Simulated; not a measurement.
# Ba2Y2Ag2Te6, r2SCAN: a self-consistent calculation at fixed positions

Program: an electronic-structure code (development build), plane waves with its own PAW datasets. The cell is strained, with displaced atoms. It was generated, and needn't be a real material.

## Input

Lengths are in Å, energies in eV and positions fractional. Keys for the starting density, mixing and convergence are left out.

```yaml
crystal:
  lattice:
    - [4.521249, 0.071278, 0.024346]
    - [2.142372, -7.048944, 0.041383]
    - [-0.06164, 0.044579, -10.950998]
  atoms:
    - { symbol: Ba, position: [0.778429, 0.487019, 0.739501] }
    - { symbol: Ba, position: [0.214512, 0.511007, 0.238578] }
    - { symbol: "Y", position: [0.994731, 0.975371, 0.002475] }
    - { symbol: "Y", position: [0.99376, 0.993926, 0.48811] }
    - { symbol: Ag, position: [0.449126, 0.073869, 0.767563] }
    - { symbol: Ag, position: [0.60563, 0.952213, 0.241914] }
    - { symbol: Te, position: [0.367971, 0.252008, 0.973819] }
    - { symbol: Te, position: [0.647749, 0.700226, 0.472411] }
    - { symbol: Te, position: [0.601885, 0.727515, 0.039514] }
    - { symbol: Te, position: [0.39826, 0.252052, 0.565445] }
    - { symbol: Te, position: [0.070897, 0.846469, 0.761465] }
    - { symbol: Te, position: [0.917208, 0.146239, 0.28025] }
kpoints:
  mp_grid: { grid: [4, 3, 2], shift: [0.5, 0.0, 0.5] }
magnetization:
  spin_polarized: false
scf:
  occupations: { method: gaussian, width: 0.0353 }
  lower_state_search: "off"
hamiltonian:
  pseudopotentials: { kind: paw }
  xc: r2scan
basis:
  ecutwfc: 500
```

## Result

- Free energy: -76839.4554 eV per cell, -6403.2879 eV per atom (its zero depends on the PAW datasets)
- Energy extrapolated to zero smearing: -76839.4554 eV per cell
- Valence electrons: 176
- k-points at the start of the run: 12
- Spin: not polarised

Electrons near each atom are the smooth valence density's integral over a sphere (radii in Å: Ba 1.40, Y 1.40, Ag 1.40, Te 1.40). The spheres may overlap, only waves up to 11 Å⁻¹ are summed, and the values aren't ionic charges.

| Atom | Electrons |
|---|---|
| Ba 1 | 7.37 |
| Ba 2 | 7.35 |
| Y 3 | 8.95 |
| Y 4 | 9.00 |
| Ag 5 | 18.30 |
| Ag 6 | 18.33 |
| Te 7 | 14.33 |
| Te 8 | 14.24 |
| Te 9 | 14.34 |
| Te 10 | 14.35 |
| Te 11 | 14.36 |
| Te 12 | 14.60 |

Long-wave Fourier components of the smooth valence density, as its integral over the cell times exp(-iG·r), in electrons:

| h k l | d, Å | Re | Im |
|---|---|---|---|
| 0 0 1 | 10.950 | 2.05 | 1.51 |
| 0 1 0 | 7.082 | 45.1 | -1.43 |
| 0 1 -1 | 5.970 | -1.34 | 3.83 |
| 0 1 1 | 5.924 | 8.65 | 1.55 |
| 0 0 2 | 5.475 | -8.89 | 0.64 |
| 0 1 -2 | 4.349 | -22.5 | -2.93 |
| 1 0 0 | 4.346 | -23.5 | 6.87 |
| 0 1 2 | 4.314 | -20.8 | 11.7 |
| 1 1 0 | 4.265 | -23.7 | 8.44 |
| 1 0 -1 | 4.051 | -26.8 | -2.73 |
| 1 0 1 | 4.029 | 17.5 | -11.0 |
| 1 1 -1 | 3.992 | 1.50 | 5.04 |
| 1 1 1 | 3.957 | -10.8 | -1.21 |
| 0 0 3 | 3.650 | 1.47 | -0.06 |

This state isn't known to be the ground state.
